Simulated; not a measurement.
# C2S2Fe2O2, a composed functional: a self-consistent calculation at fixed positions

Program: an electronic-structure code (development build), plane waves with its own PAW datasets. The cell is disordered. It was generated, and needn't be a real material.

## Input

Lengths are in Å, energies in eV and positions fractional. Keys for the starting density, mixing and convergence are left out.

```yaml
crystal:
  lattice:
    - [4.365362, -0.864719, 0.072751]
    - [0.834144, 5.607065, 0.314437]
    - [-0.003012, 0.057415, 4.835107]
  atoms:
    - { symbol: C, position: [0.594293, 0.725262, 0.267054] }
    - { symbol: C, position: [0.100798, 0.965285, 0.965184] }
    - { symbol: S, position: [0.08769, 0.622031, 0.263613] }
    - { symbol: S, position: [0.641623, 0.692381, 0.7757] }
    - { symbol: Fe, position: [0.604434, 0.169724, 0.112413] }
    - { symbol: Fe, position: [0.12414, 0.393396, 0.775394] }
    - { symbol: O, position: [0.408934, 0.023967, 0.593734] }
    - { symbol: O, position: [0.979427, 0.02517, 0.458884] }
kpoints:
  mp_grid: { grid: [4, 3, 4], shift: [0.5, 0.5, 0.5] }
magnetization:
  spin_polarized: false
scf:
  occupations: { method: fermi_dirac, width: 0.0117 }
  lower_state_search: "off"
hamiltonian:
  pseudopotentials: { kind: paw }
  xc: { exchange: { slater: 0.24, rpw86: 0.76 }, correlation: pbesol }
basis:
  ecutwfc: 420
```

## Result

- Free energy: -12390.8560 eV per cell, -1548.8570 eV per atom (its zero depends on the PAW datasets)
- Energy extrapolated to zero smearing: -12390.8527 eV per cell
- Valence electrons: 64
- k-points at the start of the run: 24
- Spin: not polarised

Electrons near each atom are the smooth valence density's integral over a sphere (radii in Å: C 1.06, S 1.32, Fe 1.40, O 0.95). The spheres may overlap, only waves up to 11 Å⁻¹ are summed, and the values aren't ionic charges.

| Atom | Electrons |
|---|---|
| C 1 | 3.12 |
| C 2 | 3.01 |
| S 3 | 5.00 |
| S 4 | 4.91 |
| Fe 5 | 14.84 |
| Fe 6 | 14.94 |
| O 7 | 5.26 |
| O 8 | 5.24 |

Long-wave Fourier components of the smooth valence density, as its integral over the cell times exp(-iG·r), in electrons:

| h k l | d, Å | Re | Im |
|---|---|---|---|
| 0 1 0 | 5.658 | 4.33 | -11.4 |
| 0 0 1 | 4.824 | 6.10 | 3.78 |
| 1 0 0 | 4.445 | 0.56 | -2.47 |
| 0 1 1 | 3.800 | -0.52 | -17.9 |
| 1 -1 0 | 3.580 | -8.50 | 5.93 |
| 0 1 -1 | 3.554 | -5.43 | 2.39 |
| 1 1 0 | 3.417 | -10.9 | 8.36 |
| 1 0 1 | 3.296 | 6.93 | 13.9 |
| 1 0 -1 | 3.242 | -17.7 | -4.69 |
| 1 -1 -1 | 2.916 | 3.71 | -7.81 |
| 1 1 1 | 2.862 | 9.51 | -5.43 |
| 1 -1 1 | 2.835 | -18.5 | 3.83 |
| 0 2 0 | 2.829 | 2.97 | -4.72 |
| 1 1 -1 | 2.720 | -8.45 | 22.5 |

This state isn't known to be the ground state.
